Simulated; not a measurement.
# Ru2Zn6, a composed functional: a self-consistent calculation at fixed positions

Program: an electronic-structure code (development build), plane waves with its own PAW datasets. The cell is strained, with displaced atoms. It was generated, and needn't be a real material.

## Input

Lengths are in Å, energies in eV and positions fractional. Keys for the starting density, mixing and convergence are left out.

```yaml
crystal:
  lattice:
    - [-0.013975, 3.730296, 0.012149]
    - [3.732219, -0.013975, -0.017941]
    - [1.896134, 1.833097, -7.674479]
  atoms:
    - { symbol: Ru, position: [0.145484, 0.167867, 0.742828] }
    - { symbol: Ru, position: [0.009287, 0.899501, 0.236124] }
    - { symbol: Zn, position: [0.504197, 0.999908, 0.98974] }
    - { symbol: Zn, position: [0.078195, 0.456822, 0.011395] }
    - { symbol: Zn, position: [0.699031, 0.314894, 0.4866] }
    - { symbol: Zn, position: [0.294242, 0.739756, 0.518475] }
    - { symbol: Zn, position: [0.662041, 0.676694, 0.705678] }
    - { symbol: Zn, position: [0.425983, 0.340721, 0.249261] }
kpoints:
  mp_grid: { grid: [5, 5, 3], shift: [0.5, 0.5, 0.5] }
magnetization:
  spin_polarized: false
scf:
  occupations: { method: cold, width: 0.2327 }
  lower_state_search: "off"
hamiltonian:
  pseudopotentials: { kind: paw }
  xc: { exchange: { rpbe: 0.7, b88: 0.3 }, correlation: pbe }
basis:
  ecutwfc: 420
```

## Result

- Free energy: -31729.0518 eV per cell, -3966.1315 eV per atom (its zero depends on the PAW datasets)
- Energy extrapolated to zero smearing: -31729.0545 eV per cell
- Valence electrons: 104
- k-points at the start of the run: 38
- Spin: not polarised

Electrons near each atom are the smooth valence density's integral over a sphere (radii in Å: Ru 1.40, Zn 1.40). The spheres may overlap, only waves up to 11 Å⁻¹ are summed, and the values aren't ionic charges.

| Atom | Electrons |
|---|---|
| Ru 1 | 15.32 |
| Ru 2 | 15.36 |
| Zn 3 | 11.70 |
| Zn 4 | 11.71 |
| Zn 5 | 11.82 |
| Zn 6 | 11.95 |
| Zn 7 | 11.75 |
| Zn 8 | 11.80 |

Long-wave Fourier components of the smooth valence density, as the integral over the cell of the density times exp(-iG·r), in electrons:

| h k l | d, Å | Re | Im |
|---|---|---|---|
| 0 0 1 | 7.671 | -2.38 | -0.11 |
| 0 0 2 | 3.836 | -3.33 | -8.95 |
| 0 1 1 | 3.634 | 5.01 | -5.53 |
| 1 0 0 | 3.630 | -1.53 | -10.2 |
| 1 0 1 | 3.619 | 4.30 | -7.86 |
| 0 1 0 | 3.618 | 1.65 | -4.41 |
| 0 1 2 | 3.029 | -1.22 | 3.84 |
| 1 0 -1 | 3.023 | 8.06 | -3.77 |
| 1 0 2 | 3.004 | -10.9 | 0.33 |
| 0 1 -1 | 3.001 | 7.74 | -3.35 |
| 1 -1 0 | 2.648 | 2.86 | -4.48 |
| 1 1 1 | 2.628 | -2.13 | -8.09 |
| 0 0 3 | 2.557 | 4.92 | 2.87 |
| 1 -1 -1 | 2.512 | 8.89 | 5.14 |

This state isn't known to be the ground state.
